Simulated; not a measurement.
# S6N4O4, PBE: a self-consistent calculation at fixed positions

Program: an electronic-structure code (development build), plane waves with its own PAW datasets. The cell matches entry 7221380 of the Crystallography Open Database, at 1.032 times its volume per atom.

## Input

Lengths are in Å, energies in eV and positions fractional. Keys for the starting density, mixing and convergence are left out.

```yaml
crystal:
  lattice:
    - [0.0, 4.565568, 0.0]
    - [8.25046, -2.282784, 0.0]
    - [0.85234, 0.0, -6.644346]
  atoms:
    - { symbol: S, position: [0.8785, 0.3076, 0.8684] }
    - { symbol: S, position: [0.5709, 0.6924, 0.6316] }
    - { symbol: S, position: [0.1215, 0.6924, 0.1316] }
    - { symbol: S, position: [0.4291, 0.3076, 0.3684] }
    - { symbol: "N", position: [0.7066, 0.1392, 0.8074] }
    - { symbol: "N", position: [0.5674, 0.8608, 0.6926] }
    - { symbol: "N", position: [0.2934, 0.8608, 0.1926] }
    - { symbol: "N", position: [0.4326, 0.1392, 0.3074] }
    - { symbol: O, position: [0.2139, 0.3454, 0.8766] }
    - { symbol: O, position: [0.8685, 0.6546, 0.6234] }
    - { symbol: O, position: [0.7861, 0.6546, 0.1234] }
    - { symbol: O, position: [0.1315, 0.3454, 0.3766] }
    - { symbol: S, position: [0.8795, 0.0, 0.75] }
    - { symbol: S, position: [0.1205, 0.0, 0.25] }
kpoints:
  mp_grid: { grid: [4, 3, 3], shift: [0.0, 0.5, 0.5] }
magnetization:
  spin_polarized: false
scf:
  occupations: { method: fermi_dirac }
  lower_state_search: "off"
hamiltonian:
  pseudopotentials: { kind: paw }
  xc: pbe
basis:
  ecutwfc: 420
```

## Result

- Free energy: -9209.6345 eV per cell, -657.8310 eV per atom (its zero depends on the PAW datasets)
- Energy extrapolated to zero smearing: -9209.6343 eV per cell
- Valence electrons: 80
- k-points at the start of the run: 19
- Spin: not polarised

Electrons near each atom are the smooth valence density's integral over a sphere (radii in Å: S 1.32, N 1.02, O 0.95). The spheres may overlap, only waves up to 11 Å⁻¹ are summed, and the values aren't ionic charges.

| Atom | Electrons |
|---|---|
| S 1 | 7.03 |
| S 2 | 7.03 |
| S 3 | 7.03 |
| S 4 | 7.03 |
| N 5 | 5.22 |
| N 6 | 5.22 |
| N 7 | 5.22 |
| N 8 | 5.22 |
| O 9 | 5.82 |
| O 10 | 5.82 |
| O 11 | 5.82 |
| O 12 | 5.82 |
| S 13 | 6.01 |
| S 14 | 6.01 |

Long-wave Fourier components of the smooth valence density, as its integral over the cell times exp(-iG·r), in electrons:

| h k l | d, Å | Re | Im |
|---|---|---|---|
| 0 1 0 | 8.183 | 2.19 | 0.00 |
| 1 0 0 | 4.398 | 3.73 | 0.00 |
| 1 -1 0 | 4.398 | 3.73 | 0.00 |
| 0 2 0 | 4.092 | -13.6 | 0.00 |
| 1 0 1 | 3.726 | -12.3 | 0.00 |
| 1 -1 -1 | 3.726 | 12.3 | 0.00 |
| 1 0 -1 | 3.611 | 22.7 | 0.00 |
| 1 -1 1 | 3.611 | -22.7 | 0.00 |
| 1 1 0 | 3.501 | -14.4 | 0.00 |
| 1 -2 0 | 3.501 | -14.4 | 0.00 |
| 0 0 2 | 3.322 | -16.9 | 0.00 |
| 0 1 2 | 3.224 | 20.4 | 0.00 |
| 1 1 1 | 3.207 | 3.72 | 0.00 |
| 1 -2 -1 | 3.207 | -3.72 | 0.00 |

This state isn't known to be the ground state.
